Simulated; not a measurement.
# Au4Sn4, PBE: a self-consistent calculation at fixed positions

Program: an electronic-structure code (development build), plane waves with its own PAW datasets. The cell is a slab in vacuum. It was generated, and needn't be a real material.

## Input

Lengths are in Å, energies in eV and positions fractional. Keys for the starting density, mixing and convergence are left out.

```yaml
crystal:
  lattice:
    - [7.65365, 0.0, 0.0]
    - [2.133062, 8.047487, 0.0]
    - [0.0, 0.0, 10.974359]
  atoms:
    - { symbol: Au, position: [0.834256, 0.054556, 0.209683] }
    - { symbol: Au, position: [0.813239, 0.644272, 0.252085] }
    - { symbol: Au, position: [0.44364, 0.677147, 0.077715] }
    - { symbol: Au, position: [0.414716, 0.227072, 0.063296] }
    - { symbol: Sn, position: [0.139976, 0.509065, 0.096848] }
    - { symbol: Sn, position: [0.754218, 0.351842, 0.087495] }
    - { symbol: Sn, position: [0.196884, 0.033145, 0.12256] }
    - { symbol: Sn, position: [0.66336, 0.830596, 0.046535] }
kpoints:
  mp_grid: { grid: [3, 3, 1], shift: [0.5, 0.0, 0.0] }
magnetization:
  spin_polarized: false
scf:
  occupations: { method: fermi_dirac }
  lower_state_search: "off"
hamiltonian:
  pseudopotentials: { kind: paw }
  xc: pbe
basis:
  ecutwfc: 420
```

## Result

- Free energy: -76689.5933 eV per cell, -9586.1992 eV per atom (its zero depends on the PAW datasets)
- Energy extrapolated to zero smearing: -76689.4835 eV per cell
- Valence electrons: 132
- k-points at the start of the run: 5
- Spin: not polarised

Electrons near each atom are the smooth valence density's integral over a sphere (radii in Å: Au 1.40, Sn 1.40). The spheres may overlap, only waves up to 11 Å⁻¹ are summed, and the values aren't ionic charges.

| Atom | Electrons |
|---|---|
| Au 1 | 17.69 |
| Au 2 | 17.68 |
| Au 3 | 17.87 |
| Au 4 | 17.76 |
| Sn 5 | 12.03 |
| Sn 6 | 12.03 |
| Sn 7 | 12.04 |
| Sn 8 | 12.23 |

Long-wave Fourier components of the smooth valence density, as its integral over the cell times exp(-iG·r), in electrons:

| h k l | d, Å | Re | Im |
|---|---|---|---|
| 0 0 1 | 10.974 | 81.7 | -79.2 |
| 0 1 0 | 8.047 | -1.20 | 5.34 |
| 1 0 0 | 7.398 | -9.92 | 18.0 |
| 0 1 1 | 6.490 | 2.92 | -4.71 |
| 0 1 -1 | 6.490 | -7.35 | -1.30 |
| 1 1 0 | 6.311 | -9.89 | -2.18 |
| 1 0 1 | 6.134 | -2.19 | -12.5 |
| 1 0 -1 | 6.134 | -41.4 | 1.89 |
| 0 0 2 | 5.487 | 9.16 | -71.6 |
| 1 1 1 | 5.471 | -4.57 | 0.92 |
| 1 1 -1 | 5.471 | -2.59 | -6.14 |
| 1 -1 0 | 4.861 | 12.8 | 4.71 |
| 0 1 2 | 4.534 | -13.6 | -7.20 |
| 0 1 -2 | 4.534 | -1.03 | -5.55 |

This state isn't known to be the ground state.
